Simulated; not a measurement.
# FeCo3O7, PBE +U: a self-consistent calculation at fixed positions

Program: an electronic-structure code (development build), plane waves with its own PAW datasets. The cell is a known structure type with other elements put in, at an estimated volume. It was generated, and needn't be a real material.

## Input

Lengths are in Å, energies in eV and positions fractional. Keys for the starting density, mixing and convergence are left out.

```yaml
crystal:
  lattice:
    - [0.0, 2.66586985, 0.0]
    - [4.84200343, -1.33293493, 2.9168686]
    - [4.84200343, 1.33293493, -2.9168686]
  atoms:
    - { symbol: Fe, position: [0.665, 0.665, 0.335] }
    - { symbol: Co, position: [0.705, 0.205, 0.795] }
    - { symbol: Co, position: [0.896, 0.1288, 0.3368] }
    - { symbol: Co, position: [0.896, 0.6632, 0.8712] }
    - { symbol: O, position: [0.987, 0.987, 0.013] }
    - { symbol: O, position: [0.607, 0.9083, 0.6943] }
    - { symbol: O, position: [0.607, 0.3057, 0.0917] }
    - { symbol: O, position: [0.223, 0.874, 0.428] }
    - { symbol: O, position: [0.223, 0.572, 0.126] }
    - { symbol: O, position: [0.386, 0.271, 0.499] }
    - { symbol: O, position: [0.386, 0.501, 0.729] }
kpoints:
  mp_grid: { grid: [7, 4, 4], shift: [0.0, 0.5, 0.5] }
magnetization:
  spin_polarized: true
scf:
  occupations: { method: fermi_dirac }
hamiltonian:
  pseudopotentials: { kind: paw }
  xc: pbe
  hubbard:
    projectors: all-electron-ortho-atomic
    sites:
      - { species: Co, l: d, u: 6.6, j: 0.56 }
      - { species: Fe, l: d, u: 7.71, j: 0.48 }
basis:
  ecutwfc: 420
```

## Result

- Free energy: -23799.5845 eV per cell, -2163.5986 eV per atom (its zero depends on the PAW datasets)
- Energy extrapolated to zero smearing: -23799.5052 eV per cell
- Valence electrons: 109
- k-points at the start of the run: 36
- Spin: collinear
- Total spin moment of the cell: about 7.1 μB

Electrons near each atom are the smooth valence density's integral over a sphere (radii in Å: Fe 1.40, Co 1.39, O 0.95). The spheres may overlap, only waves up to 11 Å⁻¹ are summed, and the values aren't ionic charges. The spin moments are the program's own, from other spheres that don't overlap.

| Atom | Electrons | Spin moment, μB |
|---|---|---|
| Fe 1 | 16.72 | 2.97 |
| Co 2 | 17.93 | 2.01 |
| Co 3 | 18.79 | 1.85 |
| Co 4 | 18.79 | 1.85 |
| O 5 | 5.79 | -0.31 |
| O 6 | 5.83 | -0.39 |
| O 7 | 5.83 | -0.39 |
| O 8 | 5.81 | -0.38 |
| O 9 | 5.81 | -0.38 |
| O 10 | 5.79 | -0.32 |
| O 11 | 5.79 | -0.32 |

Long-wave Fourier components of the smooth valence density, as its integral over the cell times exp(-iG·r), in electrons:

| h k l | d, Å | Re | Im |
|---|---|---|---|
| 0 0 1 | 4.997 | 0.59 | 1.26 |
| 0 1 0 | 4.997 | 0.59 | -1.26 |
| 0 1 1 | 4.842 | -5.63 | 0.00 |
| 0 1 -1 | 2.917 | -10.0 | 5.32 |
| 0 1 2 | 2.824 | -4.50 | 7.04 |
| 0 2 1 | 2.824 | -4.50 | -7.04 |
| 1 0 1 | 2.570 | 4.14 | 0.01 |
| 1 -1 0 | 2.570 | 4.14 | 0.01 |
| 0 0 2 | 2.498 | -15.2 | 27.7 |
| 0 2 0 | 2.498 | -15.2 | -27.7 |
| 1 0 0 | 2.425 | 2.99 | 25.0 |
| 1 -1 1 | 2.425 | 2.95 | -25.1 |
| 0 2 2 | 2.421 | 33.3 | 0.00 |
| 1 0 2 | 2.168 | -16.8 | -3.99 |

This state isn't known to be the ground state.
